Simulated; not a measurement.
# I4W4, PBE: a self-consistent calculation at fixed positions

Program: an electronic-structure code (development build), plane waves with its own PAW datasets. The cell is a known structure type with other elements put in, at an estimated volume. It was generated, and needn't be a real material.

## Input

Lengths are in Å, energies in eV and positions fractional. Keys for the starting density, mixing and convergence are left out.

```yaml
crystal:
  lattice:
    - [0.0, 3.88704, 0.0]
    - [7.149012, -1.94352, 0.0]
    - [-0.268923, 1.94352, -8.777655]
  atoms:
    - { symbol: I, position: [0.65374, 0.12497, 0.81749] }
    - { symbol: I, position: [0.34626, 0.87503, 0.18251] }
    - { symbol: W, position: [0.92917, 0.69017, 0.83183] }
    - { symbol: W, position: [0.07083, 0.30983, 0.16817] }
    - { symbol: I, position: [0.11073, 0.77307, 0.55161] }
    - { symbol: I, position: [0.88927, 0.22693, 0.44839] }
    - { symbol: W, position: [0.30659, 0.42726, 0.81408] }
    - { symbol: W, position: [0.69341, 0.57274, 0.18592] }
kpoints:
  mp_grid: { grid: [5, 3, 2], shift: [0.5, 0.5, 0.0] }
magnetization:
  spin_polarized: false
scf:
  occupations: { method: gaussian, width: 0.0323 }
  lower_state_search: "off"
hamiltonian:
  pseudopotentials: { kind: paw }
  xc: pbe
basis:
  ecutwfc: 420
```

## Result

- Free energy: -71580.0076 eV per cell, -8947.5010 eV per atom (its zero depends on the PAW datasets)
- Energy extrapolated to zero smearing: -71580.0068 eV per cell
- Valence electrons: 124
- k-points at the start of the run: 16
- Spin: not polarised

Electrons near each atom are the smooth valence density's integral over a sphere (radii in Å: I 1.40, W 1.40). The spheres may overlap, only waves up to 11 Å⁻¹ are summed, and the values aren't ionic charges.

| Atom | Electrons |
|---|---|
| I 1 | 15.10 |
| I 2 | 15.10 |
| W 3 | 12.20 |
| W 4 | 12.20 |
| I 5 | 15.15 |
| I 6 | 15.15 |
| W 7 | 12.08 |
| W 8 | 12.08 |

Long-wave Fourier components of the smooth valence density, as its integral over the cell times exp(-iG·r), in electrons:

| h k l | d, Å | Re | Im |
|---|---|---|---|
| 0 0 1 | 8.778 | 5.70 | 0.00 |
| 0 1 0 | 7.146 | -5.27 | 0.00 |
| 0 1 -1 | 5.627 | -7.99 | 0.00 |
| 0 1 1 | 5.460 | -7.70 | 0.00 |
| 0 0 2 | 4.389 | -20.7 | 0.00 |
| 0 1 -2 | 3.792 | -12.2 | 0.00 |
| 0 1 2 | 3.690 | 24.5 | 0.00 |
| 1 0 0 | 3.674 | 14.4 | 0.00 |
| 1 -1 1 | 3.674 | 14.4 | 0.00 |
| 1 0 1 | 3.662 | -21.6 | 0.00 |
| 1 -1 0 | 3.662 | -21.6 | 0.00 |
| 0 2 0 | 3.573 | -23.7 | 0.00 |
| 0 2 -1 | 3.345 | 1.79 | 0.00 |
| 0 2 1 | 3.274 | 34.3 | 0.00 |

This state isn't known to be the ground state.
